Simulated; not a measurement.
# YHfSe2, PBE0: a self-consistent calculation at fixed positions

Program: an electronic-structure code (development build), plane waves with its own PAW datasets. The cell is a known structure type with other elements put in, at an estimated volume. It was generated, and needn't be a real material.

## Input

Lengths are in Å, energies in eV and positions fractional. Keys for the starting density, mixing and convergence are left out.

```yaml
crystal:
  lattice:
    - [4.063969, 0.0, 0.0]
    - [-2.031985, 3.519504, 0.0]
    - [-2.031985, 1.173168, 6.795512]
  atoms:
    - { symbol: "Y", position: [0.5, 0.5, 0.5] }
    - { symbol: Hf, position: [0.0, 0.0, 0.0] }
    - { symbol: Se, position: [0.2426, 0.7574, 0.7278] }
    - { symbol: Se, position: [0.7574, 0.2426, 0.2722] }
kpoints:
  mp_grid: { grid: [3, 3, 2], shift: [0, 0, 0] }
magnetization:
  spin_polarized: false
scf:
  occupations: { method: fermi_dirac }
hamiltonian:
  pseudopotentials: { kind: paw }
  xc: pbe0
basis:
  ecutwfc: 420
```

## Result

The hybrid ran on the mesh above. Its free energy and density were then corrected to a 5×5×3 mesh, by adding the change that a PBE run showed between the two meshes.

- Free energy: -30515.3192 eV per cell, -7628.8298 eV per atom (its zero depends on the PAW datasets)
- Valence electrons: 69
- k-points at the start of the run: 8
- Spin: not polarised

Electrons near each atom are the smooth valence density's integral over a sphere (radii in Å: Y 1.40, Hf 1.40, Se 1.40). The spheres may overlap, only waves up to 11 Å⁻¹ are summed, and the values aren't ionic charges.

| Atom | Electrons |
|---|---|
| Y 1 | 8.87 |
| Hf 2 | 23.59 |
| Se 3 | 15.18 |
| Se 4 | 15.18 |

Long-wave Fourier components of the smooth valence density, as its integral over the cell times exp(-iG·r), in electrons:

| h k l | d, Å | Re | Im |
|---|---|---|---|
| 0 0 1 | 6.795 | 10.3 | 0.00 |
| 0 1 0 | 3.468 | 13.8 | 0.00 |
| 1 0 0 | 3.468 | 13.8 | 0.00 |
| 1 -1 -1 | 3.468 | 13.8 | 0.00 |
| 0 0 2 | 3.398 | 2.02 | 0.00 |
| 0 1 1 | 3.327 | 1.09 | 0.00 |
| 1 0 -1 | 3.327 | 1.09 | 0.00 |
| 1 -1 0 | 3.327 | 1.05 | 0.00 |
| 0 1 -1 | 2.896 | 42.6 | 0.00 |
| 1 0 1 | 2.896 | 42.6 | 0.00 |
| 1 -1 -2 | 2.896 | 42.6 | 0.00 |
| 0 1 2 | 2.664 | 16.1 | 0.00 |
| 1 0 -2 | 2.664 | 16.1 | 0.00 |
| 1 -1 1 | 2.664 | 16.1 | 0.00 |

This state isn't known to be the ground state.
